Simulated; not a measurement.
# TeSc, a composed functional: a self-consistent calculation at fixed positions

Program: an electronic-structure code (development build), plane waves with its own PAW datasets. The cell is a known structure type with other elements put in, at an estimated volume, with no exact symmetry. It was generated, and needn't be a real material.

## Input

Lengths are in Å, energies in eV and positions fractional. Keys for the starting density, mixing and convergence are left out.

```yaml
crystal:
  lattice:
    - [-0.03421871, 2.77134304, 2.7931529]
    - [2.82220821, 0.02259957, 2.73633462]
    - [2.82298301, 2.71529957, 0.02182476]
  atoms:
    - { symbol: Te, position: [0.467368, 0.509966, 0.534279] }
    - { symbol: Sc, position: [0.979377, 0.110624, 0.972054] }
kpoints:
  mp_grid: { grid: [6, 6, 6], shift: [0.0, 0.0, 0.5] }
magnetization:
  spin_polarized: false
scf:
  occupations: { method: fermi_dirac }
  lower_state_search: "off"
hamiltonian:
  pseudopotentials: { kind: paw }
  xc: { exchange: { rpbe: 0.71, slater: 0.29 }, correlation: pbesol }
basis:
  ecutwfc: 420
```

## Result

- Free energy: -9058.4021 eV per cell, -4529.2010 eV per atom (its zero depends on the PAW datasets)
- Energy extrapolated to zero smearing: -9058.3820 eV per cell
- Valence electrons: 27
- k-points at the start of the run: 108
- Spin: not polarised

Electrons near each atom are the smooth valence density's integral over a sphere (radii in Å: Te 1.40, Sc 1.40). The spheres may overlap, only waves up to 11 Å⁻¹ are summed, and the values aren't ionic charges.

| Atom | Electrons |
|---|---|
| Te 1 | 14.52 |
| Sc 2 | 9.93 |

Long-wave Fourier components of the smooth valence density, as its integral over the cell times exp(-iG·r), in electrons:

| h k l | d, Å | Re | Im |
|---|---|---|---|
| 1 0 0 | 3.260 | -3.15 | -1.19 |
| 1 1 1 | 3.208 | -3.74 | -1.86 |
| 0 0 1 | 3.172 | -3.10 | 3.32 |
| 0 1 0 | 3.171 | -4.77 | -3.71 |
| 0 1 1 | 2.839 | 13.9 | -5.49 |
| 1 1 0 | 2.753 | 13.5 | -1.94 |
| 1 0 1 | 2.731 | 14.2 | 1.67 |
| 1 0 -1 | 1.989 | 9.45 | 2.24 |
| 1 -1 0 | 1.980 | 8.46 | 4.54 |
| 2 1 1 | 1.967 | 9.60 | -0.24 |
| 1 2 1 | 1.964 | 7.66 | -4.32 |
| 1 1 2 | 1.957 | 9.46 | -2.50 |
| 0 1 -1 | 1.912 | 8.02 | -2.06 |
| 1 -1 -1 | 1.717 | -1.62 | -0.28 |

This state isn't known to be the ground state.
